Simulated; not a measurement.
# Cu2F2, PBE +U: a self-consistent calculation at fixed positions

Program: an electronic-structure code (development build), plane waves with its own PAW datasets. The cell matches entry 9008843 of the Crystallography Open Database, at 0.967 times its volume per atom.

## Input

Lengths are in Å, energies in eV and positions fractional. Keys for the starting density, mixing and convergence are left out.

```yaml
crystal:
  lattice:
    - [0.0, 2.103492, 2.103492]
    - [2.103492, 0.0, 2.103492]
    - [4.20698399, 4.20698399, 0.0]
  atoms:
    - { symbol: Cu, position: [0.0, 0.0, 0.0] }
    - { symbol: Cu, position: [0.0, 0.0, 0.5] }
    - { symbol: F, position: [0.25, 0.25, 0.125] }
    - { symbol: F, position: [0.25, 0.25, 0.625] }
kpoints:
  mp_grid: { grid: [7, 7, 4], shift: [0.5, 0.5, 0.5] }
magnetization:
  spin_polarized: false
scf:
  occupations: { method: fermi_dirac }
hamiltonian:
  pseudopotentials: { kind: paw }
  xc: pbe
  hubbard: { projectors: atomic, sites: [{ species: Cu, l: d, u_eff: 1.62 }] }
basis:
  ecutwfc: 420
```

## Result

- Free energy: -14861.0172 eV per cell, -3715.2543 eV per atom (its zero depends on the PAW datasets)
- Energy extrapolated to zero smearing: -14860.9975 eV per cell
- Valence electrons: 52
- k-points at the start of the run: 56
- Spin: not polarised

Electrons near each atom are the smooth valence density's integral over a sphere (radii in Å: Cu 1.40, F 0.96). The spheres may overlap, only waves up to 11 Å⁻¹ are summed, and the values aren't ionic charges.

| Atom | Electrons |
|---|---|
| Cu 1 | 20.02 |
| Cu 2 | 20.02 |
| F 3 | 6.90 |
| F 4 | 6.90 |

Eigenvalues of the Hubbard occupation matrices (for one spin):

- Cu 1 3d: 0.98 0.98 0.98 1.00 1.00
- Cu 2 3d: 0.98 0.98 0.98 1.00 1.00

Long-wave Fourier components of the smooth valence density, as its integral over the cell times exp(-iG·r), in electrons:

| h k l | d, Å | Re | Im |
|---|---|---|---|
| 0 1 0 | 2.429 | 26.3 | -9.43 |
| 1 1 2 | 2.429 | 26.3 | 9.42 |
| 1 0 0 | 2.429 | 26.3 | -9.43 |
| 0 0 2 | 2.429 | 26.3 | -9.43 |
| 0 1 2 | 2.103 | 15.5 | 0.00 |
| 1 0 2 | 2.103 | 15.5 | 0.00 |
| 1 1 0 | 2.103 | 15.5 | 0.00 |
| 1 2 2 | 1.487 | 22.5 | 0.00 |
| 1 -1 0 | 1.487 | 22.5 | 0.00 |
| 2 1 2 | 1.487 | 22.5 | 0.00 |
| 1 1 4 | 1.487 | 22.5 | 0.00 |
| 0 1 -2 | 1.487 | 22.5 | 0.00 |
| 1 0 -2 | 1.487 | 22.5 | 0.00 |
| 0 2 2 | 1.268 | 13.8 | 3.87 |

This state isn't known to be the ground state.
